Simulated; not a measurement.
# Ni4Tl2O8, PBE +U: a self-consistent calculation at fixed positions

Program: an electronic-structure code (development build), plane waves with its own PAW datasets. The cell is a known structure type with other elements put in, then strained and with its atoms displaced. It was generated, and needn't be a real material.

## Input

Lengths are in Å, energies in eV and positions fractional. Keys for the starting density, mixing and convergence are left out.

```yaml
crystal:
  lattice:
    - [0.132423, 4.27322, 4.351162]
    - [4.448965, -0.04833, 4.531915]
    - [4.359272, 4.36428, 0.041363]
  atoms:
    - { symbol: Ni, position: [0.621259, 0.628523, 0.62273] }
    - { symbol: Ni, position: [0.127675, 0.621379, 0.622574] }
    - { symbol: Ni, position: [0.622894, 0.628174, 0.121961] }
    - { symbol: Ni, position: [0.631957, 0.118026, 0.629756] }
    - { symbol: Tl, position: [0.998747, 0.996004, 0.0025] }
    - { symbol: Tl, position: [0.253013, 0.24678, 0.24577] }
    - { symbol: O, position: [0.373964, 0.368422, 0.364534] }
    - { symbol: O, position: [0.346683, 0.88955, 0.886355] }
    - { symbol: O, position: [0.371755, 0.35263, 0.898956] }
    - { symbol: O, position: [0.879857, 0.352354, 0.880086] }
    - { symbol: O, position: [0.89862, 0.364537, 0.370185] }
    - { symbol: O, position: [0.874972, 0.882711, 0.883467] }
    - { symbol: O, position: [0.369973, 0.897426, 0.365074] }
    - { symbol: O, position: [0.884147, 0.880081, 0.348194] }
kpoints:
  mp_grid: { grid: [4, 4, 4], shift: [0.0, 0.5, 0.0] }
magnetization:
  spin_polarized: false
scf:
  occupations: { method: fermi_dirac }
  lower_state_search: "off"
hamiltonian:
  pseudopotentials: { kind: paw }
  xc: pbe
  hubbard:
    projectors: all-electron-ortho-atomic
    sites: [{ species: Ni, l: d, u_eff: 1.09 }]
basis:
  ecutwfc: 420
```

## Result

- Free energy: -50754.0636 eV per cell, -3625.2903 eV per atom (its zero depends on the PAW datasets)
- Energy extrapolated to zero smearing: -50753.7718 eV per cell
- Valence electrons: 146
- k-points at the start of the run: 32
- Spin: not polarised

Electrons near each atom are the smooth valence density's integral over a sphere (radii in Å: Ni 1.38, Tl 1.40, O 0.95). The spheres may overlap, only waves up to 11 Å⁻¹ are summed, and the values aren't ionic charges.

| Atom | Electrons |
|---|---|
| Ni 1 | 17.11 |
| Ni 2 | 17.10 |
| Ni 3 | 17.13 |
| Ni 4 | 17.16 |
| Tl 5 | 13.53 |
| Tl 6 | 13.44 |
| O 7 | 5.68 |
| O 8 | 5.82 |
| O 9 | 5.77 |
| O 10 | 5.67 |
| O 11 | 5.78 |
| O 12 | 5.72 |
| O 13 | 5.71 |
| O 14 | 5.77 |

Eigenvalues of the Hubbard occupation matrices (for one spin):

- Ni 1 3d: 0.62 0.67 0.99 0.99 0.99
- Ni 2 3d: 0.63 0.67 0.98 0.99 0.99
- Ni 3 3d: 0.64 0.65 0.99 0.99 0.99
- Ni 4 3d: 0.61 0.66 0.99 0.99 0.99

Long-wave Fourier components of the smooth valence density, as its integral over the cell times exp(-iG·r), in electrons:

| h k l | d, Å | Re | Im |
|---|---|---|---|
| 0 1 0 | 5.162 | -9.03 | 10.9 |
| 1 1 1 | 5.089 | -11.2 | -10.5 |
| 0 0 1 | 5.025 | -9.75 | 10.3 |
| 1 0 0 | 4.887 | -11.1 | 10.8 |
| 1 1 0 | 4.415 | -0.53 | 0.29 |
| 1 0 1 | 4.341 | -1.46 | 0.01 |
| 0 1 1 | 4.334 | 1.42 | -0.42 |
| 1 2 1 | 3.175 | 14.6 | 1.49 |
| 0 1 -1 | 3.146 | 14.7 | -0.93 |
| 1 1 2 | 3.084 | 14.2 | -1.43 |
| 1 -1 0 | 3.050 | 14.2 | 1.58 |
| 2 1 1 | 3.047 | 14.0 | -0.67 |
| 1 0 -1 | 3.017 | 14.0 | 0.08 |
| 1 2 0 | 2.714 | 24.7 | 24.8 |

This state isn't known to be the ground state.
